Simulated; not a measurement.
# P4Ga2, PBE: a self-consistent calculation at fixed positions

Program: an electronic-structure code (development build), plane waves with its own PAW datasets. The cell is a known structure type with other elements put in, then strained and with its atoms displaced. It was generated, and needn't be a real material.

## Input

Lengths are in Å, energies in eV and positions fractional. Keys for the starting density, mixing and convergence are left out.

```yaml
crystal:
  lattice:
    - [-0.001818, 3.203702, -0.007203]
    - [4.401189, -1.604312, 0.011642]
    - [-0.671481, 1.61689, -6.608082]
  atoms:
    - { symbol: P, position: [0.611464, 0.813387, 0.597933] }
    - { symbol: P, position: [0.425758, 0.204084, 0.385099] }
    - { symbol: P, position: [0.135362, 0.254202, 0.961757] }
    - { symbol: P, position: [0.839417, 0.733641, 0.029552] }
    - { symbol: Ga, position: [0.855408, 0.391827, 0.693699] }
    - { symbol: Ga, position: [0.150419, 0.614084, 0.306442] }
kpoints:
  mp_grid: { grid: [6, 4, 3], shift: [0.0, 0.0, 0.5] }
magnetization:
  spin_polarized: false
scf:
  occupations: { method: fermi_dirac }
  lower_state_search: "off"
hamiltonian:
  pseudopotentials: { kind: paw }
  xc: pbe
basis:
  ecutwfc: 420
```

## Result

- Free energy: -10585.8071 eV per cell, -1764.3012 eV per atom (its zero depends on the PAW datasets)
- Energy extrapolated to zero smearing: -10585.7621 eV per cell
- Valence electrons: 46
- k-points at the start of the run: 38
- Spin: not polarised

Electrons near each atom are the smooth valence density's integral over a sphere (radii in Å: P 1.39, Ga 1.40). The spheres may overlap, only waves up to 11 Å⁻¹ are summed, and the values aren't ionic charges.

| Atom | Electrons |
|---|---|
| P 1 | 4.47 |
| P 2 | 4.45 |
| P 3 | 4.49 |
| P 4 | 4.50 |
| Ga 5 | 12.29 |
| Ga 6 | 12.33 |

Long-wave Fourier components of the smooth valence density, as its integral over the cell times exp(-iG·r), in electrons:

| h k l | d, Å | Re | Im |
|---|---|---|---|
| 0 0 1 | 6.603 | -6.64 | -0.12 |
| 0 1 0 | 4.377 | -14.7 | 0.18 |
| 0 1 -1 | 3.834 | -6.63 | -0.08 |
| 0 1 1 | 3.487 | 13.7 | -0.27 |
| 0 0 2 | 3.302 | -9.70 | 0.33 |
| 1 -1 1 | 2.959 | 9.24 | 0.16 |
| 1 0 0 | 2.953 | 9.97 | 0.29 |
| 1 0 1 | 2.913 | -13.6 | 0.51 |
| 1 -1 0 | 2.909 | -14.1 | 0.04 |
| 0 1 -2 | 2.777 | 13.6 | 0.12 |
| 1 -1 2 | 2.531 | 12.7 | 0.17 |
| 1 0 -1 | 2.520 | 11.8 | -0.48 |
| 0 1 2 | 2.514 | 5.50 | 0.12 |
| 1 0 2 | 2.448 | 3.31 | 0.20 |

This state isn't known to be the ground state.
